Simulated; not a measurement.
# Na2O2C2N2, PBE: a self-consistent calculation at fixed positions

Program: an electronic-structure code (development build), plane waves with its own PAW datasets. The cell is strained, with displaced atoms. It was generated, and needn't be a real material.

## Input

Lengths are in Å, energies in eV and positions fractional. Keys for the starting density, mixing and convergence are left out.

```yaml
crystal:
  lattice:
    - [2.392036, -4.668392, -3.124105]
    - [0.042089, 1.891464, -3.209415]
    - [4.582246, 3.390249, -0.049298]
  atoms:
    - { symbol: Na, position: [0.238493, 0.242051, 0.48895] }
    - { symbol: Na, position: [0.744745, 0.748851, 0.496986] }
    - { symbol: O, position: [0.464119, 0.60769, 0.763128] }
    - { symbol: O, position: [0.953326, 0.146365, 0.763103] }
    - { symbol: C, position: [0.494652, 0.518831, 0.972899] }
    - { symbol: C, position: [0.988361, 0.999557, 0.994943] }
    - { symbol: "N", position: [0.041739, 0.89824, 0.232658] }
    - { symbol: "N", position: [0.536389, 0.380375, 0.23907] }
kpoints:
  mp_grid: { grid: [3, 5, 4], shift: [0.0, 0.5, 0.0] }
magnetization:
  spin_polarized: false
scf:
  occupations: { method: fermi_dirac }
  lower_state_search: "off"
hamiltonian:
  pseudopotentials: { kind: paw }
  xc: pbe
basis:
  ecutwfc: 420
```

## Result

- Free energy: -5377.9018 eV per cell, -672.2377 eV per atom (its zero depends on the PAW datasets)
- Energy extrapolated to zero smearing: -5377.9018 eV per cell
- Valence electrons: 48
- k-points at the start of the run: 31
- Spin: not polarised

Electrons near each atom are the smooth valence density's integral over a sphere (radii in Å: Na 1.40, O 0.95, C 1.06, N 1.02). The spheres may overlap, only waves up to 11 Å⁻¹ are summed, and the values aren't ionic charges.

| Atom | Electrons |
|---|---|
| Na 1 | 8.27 |
| Na 2 | 8.28 |
| O 3 | 6.15 |
| O 4 | 5.94 |
| C 5 | 5.33 |
| C 6 | 5.11 |
| N 7 | 5.12 |
| N 8 | 4.86 |

Long-wave Fourier components of the smooth valence density, as its integral over the cell times exp(-iG·r), in electrons:

| h k l | d, Å | Re | Im |
|---|---|---|---|
| 1 0 0 | 6.015 | 0.18 | 0.39 |
| 0 0 1 | 5.332 | -7.77 | 1.53 |
| 1 0 -1 | 4.356 | 0.74 | 0.41 |
| 1 0 1 | 3.703 | -0.93 | -0.30 |
| 0 1 1 | 3.513 | -0.06 | -1.20 |
| 0 1 0 | 3.511 | -0.24 | -0.86 |
| 1 1 0 | 3.184 | 5.20 | -2.72 |
| 1 -1 -1 | 3.034 | 4.79 | 0.18 |
| 1 1 1 | 3.033 | 26.2 | 3.40 |
| 2 0 0 | 3.007 | 4.66 | 0.21 |
| 1 -1 0 | 2.901 | 25.2 | 2.88 |
| 2 0 -1 | 2.823 | 25.1 | -0.80 |
| 0 0 2 | 2.666 | 1.85 | 1.82 |
| 1 0 -2 | 2.598 | -0.09 | 0.63 |

This state isn't known to be the ground state.
